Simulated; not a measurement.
# Dy2O4, PBE: a self-consistent calculation at fixed positions

Program: an electronic-structure code (development build), plane waves with its own PAW datasets. The cell is a known structure type with other elements put in, then strained and with its atoms displaced. It was generated, and needn't be a real material.

## Input

Lengths are in Å, energies in eV and positions fractional. Keys for the starting density, mixing and convergence are left out.

```yaml
crystal:
  lattice:
    - [5.262444, 0.077138, -0.104583]
    - [0.077138, 4.921493, -0.003235]
    - [-0.067449, -0.002086, 3.399958]
  atoms:
    - { symbol: Dy, position: [0.002751, 0.002836, 0.010382] }
    - { symbol: Dy, position: [0.491673, 0.490519, 0.500426] }
    - { symbol: O, position: [0.292986, 0.312944, 0.974232] }
    - { symbol: O, position: [0.186604, 0.816837, 0.489004] }
    - { symbol: O, position: [0.686849, 0.699559, 0.010637] }
    - { symbol: O, position: [0.800813, 0.179226, 0.507924] }
kpoints:
  mp_grid: { grid: [4, 4, 5], shift: [0.0, 0.5, 0.5] }
magnetization:
  spin_polarized: false
scf:
  occupations: { method: fermi_dirac }
  lower_state_search: "off"
hamiltonian:
  pseudopotentials: { kind: paw }
  xc: pbe
basis:
  ecutwfc: 420
```

## Result

- Free energy: -23478.8336 eV per cell, -3913.1389 eV per atom (its zero depends on the PAW datasets)
- Energy extrapolated to zero smearing: -23478.2670 eV per cell
- Valence electrons: 64
- k-points at the start of the run: 40
- Spin: not polarised

Electrons near each atom are the smooth valence density's integral over a sphere (radii in Å: Dy 1.40, O 0.95). The spheres may overlap, only waves up to 11 Å⁻¹ are summed, and the values aren't ionic charges.

| Atom | Electrons |
|---|---|
| Dy 1 | 18.23 |
| Dy 2 | 18.10 |
| O 3 | 5.63 |
| O 4 | 5.64 |
| O 5 | 5.57 |
| O 6 | 5.63 |

Long-wave Fourier components of the smooth valence density, as its integral over the cell times exp(-iG·r), in electrons:

| h k l | d, Å | Re | Im |
|---|---|---|---|
| 1 0 0 | 5.258 | 0.29 | -1.22 |
| 0 1 0 | 4.920 | 0.80 | -1.04 |
| 1 1 0 | 3.648 | 30.5 | 1.42 |
| 1 -1 0 | 3.539 | 30.8 | 0.73 |
| 0 0 1 | 3.398 | -0.09 | -0.48 |
| 1 0 -1 | 2.907 | 18.1 | 1.11 |
| 1 0 1 | 2.804 | 18.5 | -0.79 |
| 0 1 -1 | 2.796 | 15.9 | 1.62 |
| 0 1 1 | 2.795 | 18.7 | -0.42 |
| 2 0 0 | 2.629 | 10.3 | -0.49 |
| 1 1 -1 | 2.522 | -13.2 | -1.11 |
| 1 -1 -1 | 2.484 | 13.5 | 1.28 |
| 0 2 0 | 2.460 | 10.7 | 1.24 |
| 1 1 1 | 2.453 | -14.1 | -3.17 |

This state isn't known to be the ground state.
